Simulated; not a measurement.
# BiO2Sb2, a composed functional: a self-consistent calculation at fixed positions

Program: an electronic-structure code (development build), plane waves with its own PAW datasets. The cell is a known structure type with other elements put in, at an estimated volume. It was generated, and needn't be a real material.

## Input

Lengths are in Å, energies in eV and positions fractional. Keys for the starting density, mixing and convergence are left out.

```yaml
crystal:
  lattice:
    - [-2.064818, 3.305275, 4.256383]
    - [4.129637, 0.0, 0.0]
    - [2.064818, 3.305275, -4.256383]
  atoms:
    - { symbol: Bi, position: [0.0, 0.0, 0.0] }
    - { symbol: O, position: [0.72021, 0.22021, 0.27979] }
    - { symbol: O, position: [0.27979, 0.77979, 0.72021] }
    - { symbol: Sb, position: [0.7016, 0.5, 0.7016] }
    - { symbol: Sb, position: [0.2984, 0.5, 0.2984] }
kpoints:
  mp_grid: { grid: [4, 5, 4], shift: [0.5, 0.0, 0.5] }
magnetization:
  spin_polarized: false
scf:
  occupations: { method: fermi_dirac }
  lower_state_search: "off"
hamiltonian:
  pseudopotentials: { kind: paw }
  xc: { exchange: r2scan, correlation: pbesol }
basis:
  ecutwfc: 500
```

## Result

- Free energy: -26573.5181 eV per cell, -5314.7036 eV per atom (its zero depends on the PAW datasets)
- Energy extrapolated to zero smearing: -26573.4938 eV per cell
- Valence electrons: 57
- k-points at the start of the run: 26
- Spin: not polarised

Electrons near each atom are the smooth valence density's integral over a sphere (radii in Å: Bi 1.40, O 0.95, Sb 1.40). The spheres may overlap, only waves up to 11 Å⁻¹ are summed, and the values aren't ionic charges.

| Atom | Electrons |
|---|---|
| Bi 1 | 12.78 |
| O 2 | 5.36 |
| O 3 | 5.36 |
| Sb 4 | 12.91 |
| Sb 5 | 12.91 |

Long-wave Fourier components of the smooth valence density, as its integral over the cell times exp(-iG·r), in electrons:

| h k l | d, Å | Re | Im |
|---|---|---|---|
| 0 0 1 | 5.221 | 2.35 | 0.00 |
| 1 0 0 | 5.221 | 2.35 | 0.00 |
| 1 0 -1 | 4.256 | 22.7 | 0.00 |
| 0 1 0 | 3.716 | -9.07 | 0.00 |
| 1 -1 -1 | 3.716 | -9.07 | 0.00 |
| 0 1 1 | 3.502 | 5.03 | 0.00 |
| 1 -1 0 | 3.502 | 5.03 | 0.00 |
| 1 0 1 | 3.305 | 2.62 | 0.00 |
| 0 1 -1 | 2.704 | 19.6 | 0.00 |
| 1 -1 -2 | 2.704 | 19.6 | 0.00 |
| 1 1 0 | 2.704 | 19.6 | 0.00 |
| 2 -1 -1 | 2.704 | 19.6 | 0.00 |
| 0 0 2 | 2.611 | -13.5 | 0.00 |
| 2 0 0 | 2.611 | -13.5 | 0.00 |

This state isn't known to be the ground state.
